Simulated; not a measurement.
# W4Hf2, PBE: a self-consistent calculation at fixed positions

Program: an electronic-structure code (development build), plane waves with its own PAW datasets. The cell is strained, with displaced atoms. It was generated, and needn't be a real material.

## Input

Lengths are in Å, energies in eV and positions fractional. Keys for the starting density, mixing and convergence are left out.

```yaml
crystal:
  lattice:
    - [0.07496, 4.029157, 3.787866]
    - [3.948209, 0.008581, 3.854246]
    - [3.71296, 3.860288, 0.24383]
  atoms:
    - { symbol: W, position: [0.614566, 0.651268, 0.619826] }
    - { symbol: W, position: [0.100245, 0.653759, 0.635226] }
    - { symbol: W, position: [0.628782, 0.624827, 0.141913] }
    - { symbol: W, position: [0.61157, 0.13753, 0.633936] }
    - { symbol: Hf, position: [0.032768, 0.005895, 0.007565] }
    - { symbol: Hf, position: [0.201368, 0.270696, 0.265267] }
kpoints:
  mp_grid: { grid: [4, 4, 4], shift: [0.0, 0.0, 0.5] }
magnetization:
  spin_polarized: false
scf:
  occupations: { method: fermi_dirac }
  lower_state_search: "off"
hamiltonian:
  pseudopotentials: { kind: paw }
  xc: pbe
basis:
  ecutwfc: 420
```

## Result

- Free energy: -72981.8563 eV per cell, -12163.6427 eV per atom (its zero depends on the PAW datasets)
- Energy extrapolated to zero smearing: -72981.7950 eV per cell
- Valence electrons: 108
- k-points at the start of the run: 32
- Spin: not polarised

Electrons near each atom are the smooth valence density's integral over a sphere (radii in Å: W 1.40, Hf 1.40). The spheres may overlap, only waves up to 11 Å⁻¹ are summed, and the values aren't ionic charges.

| Atom | Electrons |
|---|---|
| W 1 | 12.62 |
| W 2 | 12.73 |
| W 3 | 12.85 |
| W 4 | 12.67 |
| Hf 5 | 23.98 |
| Hf 6 | 23.96 |

Long-wave Fourier components of the smooth valence density, as its integral over the cell times exp(-iG·r), in electrons:

| h k l | d, Å | Re | Im |
|---|---|---|---|
| 1 1 1 | 4.526 | 2.69 | 2.05 |
| 0 1 0 | 4.507 | 6.05 | -5.56 |
| 1 0 0 | 4.391 | 12.8 | -9.79 |
| 0 0 1 | 4.144 | 4.63 | -7.78 |
| 1 0 1 | 3.934 | 1.38 | -9.36 |
| 0 1 1 | 3.781 | -0.82 | 2.99 |
| 1 1 0 | 3.687 | -1.20 | -8.09 |
| 1 -1 0 | 2.789 | 31.5 | 2.23 |
| 2 1 1 | 2.759 | 29.5 | -2.89 |
| 1 2 1 | 2.758 | 31.8 | -6.35 |
| 1 1 2 | 2.667 | 31.1 | -5.49 |
| 0 1 -1 | 2.627 | 31.4 | -2.83 |
| 1 0 -1 | 2.535 | 29.2 | 2.77 |
| 2 0 1 | 2.392 | 10.7 | 16.2 |

This state isn't known to be the ground state.
